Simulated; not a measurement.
# Pb3Ho, a composed functional: a self-consistent calculation at fixed positions

Program: an electronic-structure code (development build), plane waves with its own PAW datasets. The cell is a known structure type with other elements put in, at an estimated volume. It was generated, and needn't be a real material.

## Input

Lengths are in Å, energies in eV and positions fractional. Keys for the starting density, mixing and convergence are left out.

```yaml
crystal:
  lattice:
    - [4.853202, 0.0, 0.0]
    - [0.0, 4.853202, 0.0]
    - [0.0, 0.0, 4.853202]
  atoms:
    - { symbol: Pb, position: [0.0, 0.5, 0.5] }
    - { symbol: Pb, position: [0.5, 0.0, 0.5] }
    - { symbol: Pb, position: [0.5, 0.5, 0.0] }
    - { symbol: Ho, position: [0.0, 0.0, 0.0] }
kpoints:
  mp_grid: { grid: [4, 4, 4], shift: [0.0, 0.0, 0.0] }
magnetization:
  spin_polarized: false
scf:
  occupations: { method: fermi_dirac }
  lower_state_search: "off"
hamiltonian:
  pseudopotentials: { kind: paw }
  xc:
    exchange: { pbe: { weight: 1.0, kappa: 1.218, mu: 0.1743 } }
    correlation: { pbe: { weight: 1.0, beta: 0.0704 } }
basis:
  ecutwfc: 420
```

## Result

- Free energy: -46763.3247 eV per cell, -11690.8312 eV per atom (its zero depends on the PAW datasets)
- Energy extrapolated to zero smearing: -46762.9830 eV per cell
- Valence electrons: 63
- k-points at the start of the run: 10
- Spin: not polarised

Electrons near each atom are the smooth valence density's integral over a sphere (radii in Å: Pb 1.40, Ho 1.40). The spheres may overlap, only waves up to 11 Å⁻¹ are summed, and the values aren't ionic charges.

| Atom | Electrons |
|---|---|
| Pb 1 | 12.04 |
| Pb 2 | 12.04 |
| Pb 3 | 12.04 |
| Ho 4 | 18.91 |

Long-wave Fourier components of the smooth valence density, as its integral over the cell times exp(-iG·r), in electrons:

| h k l | d, Å | Re | Im |
|---|---|---|---|
| 0 0 1 | 4.853 | 6.53 | 0.00 |
| 0 1 0 | 4.853 | 6.53 | 0.00 |
| 1 0 0 | 4.853 | 6.53 | 0.00 |
| 0 1 1 | 3.432 | 6.20 | 0.00 |
| 0 1 -1 | 3.432 | 6.20 | 0.00 |
| 1 0 1 | 3.432 | 6.20 | 0.00 |
| 1 0 -1 | 3.432 | 6.20 | 0.00 |
| 1 1 0 | 3.432 | 6.20 | 0.00 |
| 1 -1 0 | 3.432 | 6.20 | 0.00 |
| 1 1 1 | 2.802 | 33.7 | 0.00 |
| 1 1 -1 | 2.802 | 33.7 | 0.00 |
| 1 -1 1 | 2.802 | 33.7 | 0.00 |
| 1 -1 -1 | 2.802 | 33.7 | 0.00 |
| 0 0 2 | 2.427 | 28.8 | 0.00 |

This state isn't known to be the ground state.
